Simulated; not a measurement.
# Cu3SbSe4, a composed functional: a self-consistent calculation at fixed positions

Program: an electronic-structure code (development build), plane waves with its own PAW datasets. The cell is strained, with displaced atoms. It was generated, and needn't be a real material.

## Input

Lengths are in Å, energies in eV and positions fractional. Keys for the starting density, mixing and convergence are left out.

```yaml
crystal:
  lattice:
    - [-0.004281, 5.809841, 0.03745]
    - [5.659218, -0.004281, -0.1071]
    - [2.934173, 2.865468, -5.844762]
  atoms:
    - { symbol: Cu, position: [0.563185, 0.537144, 0.982572] }
    - { symbol: Sb, position: [0.017204, 0.964793, 0.967782] }
    - { symbol: Se, position: [0.610378, 0.566826, 0.281545] }
    - { symbol: Se, position: [0.475675, 0.910935, 0.637814] }
    - { symbol: Se, position: [0.153359, 0.126848, 0.24843] }
    - { symbol: Se, position: [0.905885, 0.359119, 0.756996] }
    - { symbol: Cu, position: [0.833037, 0.297369, 0.463708] }
    - { symbol: Cu, position: [0.279219, 0.736224, 0.462549] }
kpoints:
  mp_grid: { grid: [4, 4, 3], shift: [0.5, 0.5, 0.5] }
magnetization:
  spin_polarized: false
scf:
  occupations: { method: fermi_dirac, width: 0.0103 }
  lower_state_search: "off"
hamiltonian:
  pseudopotentials: { kind: paw }
  xc: { exchange: { pbe: 0.69, slater: 0.31 }, correlation: pbe }
basis:
  ecutwfc: 420
```

## Result

- Free energy: -47923.9679 eV per cell, -5990.4960 eV per atom (its zero depends on the PAW datasets)
- Energy extrapolated to zero smearing: -47923.9669 eV per cell
- Valence electrons: 136
- k-points at the start of the run: 24
- Spin: not polarised

Electrons near each atom are the smooth valence density's integral over a sphere (radii in Å: Cu 1.40, Sb 1.40, Se 1.40). The spheres may overlap, only waves up to 11 Å⁻¹ are summed, and the values aren't ionic charges.

| Atom | Electrons |
|---|---|
| Cu 1 | 18.34 |
| Sb 2 | 13.03 |
| Se 3 | 15.13 |
| Se 4 | 14.89 |
| Se 5 | 14.93 |
| Se 6 | 15.19 |
| Cu 7 | 18.60 |
| Cu 8 | 18.60 |

Long-wave Fourier components of the smooth valence density, as its integral over the cell times exp(-iG·r), in electrons:

| h k l | d, Å | Re | Im |
|---|---|---|---|
| 0 0 1 | 5.806 | -15.6 | -6.72 |
| 1 0 0 | 5.223 | -3.38 | 6.40 |
| 1 0 1 | 5.169 | -7.58 | 10.1 |
| 0 1 1 | 5.162 | -4.12 | 4.33 |
| 0 1 0 | 5.012 | -11.4 | -0.31 |
| 1 -1 0 | 4.055 | -4.37 | 4.98 |
| 1 1 1 | 4.050 | -4.93 | -2.59 |
| 1 -1 -1 | 3.382 | 66.4 | 16.5 |
| 1 1 2 | 3.350 | 47.9 | 43.0 |
| 1 1 0 | 3.295 | 40.1 | -60.9 |
| 1 -1 1 | 3.270 | 47.0 | -45.6 |
| 0 1 2 | 3.252 | -1.03 | 0.98 |
| 1 0 -1 | 3.241 | 8.23 | 4.12 |
| 1 0 2 | 3.203 | -11.8 | 10.9 |

This state isn't known to be the ground state.
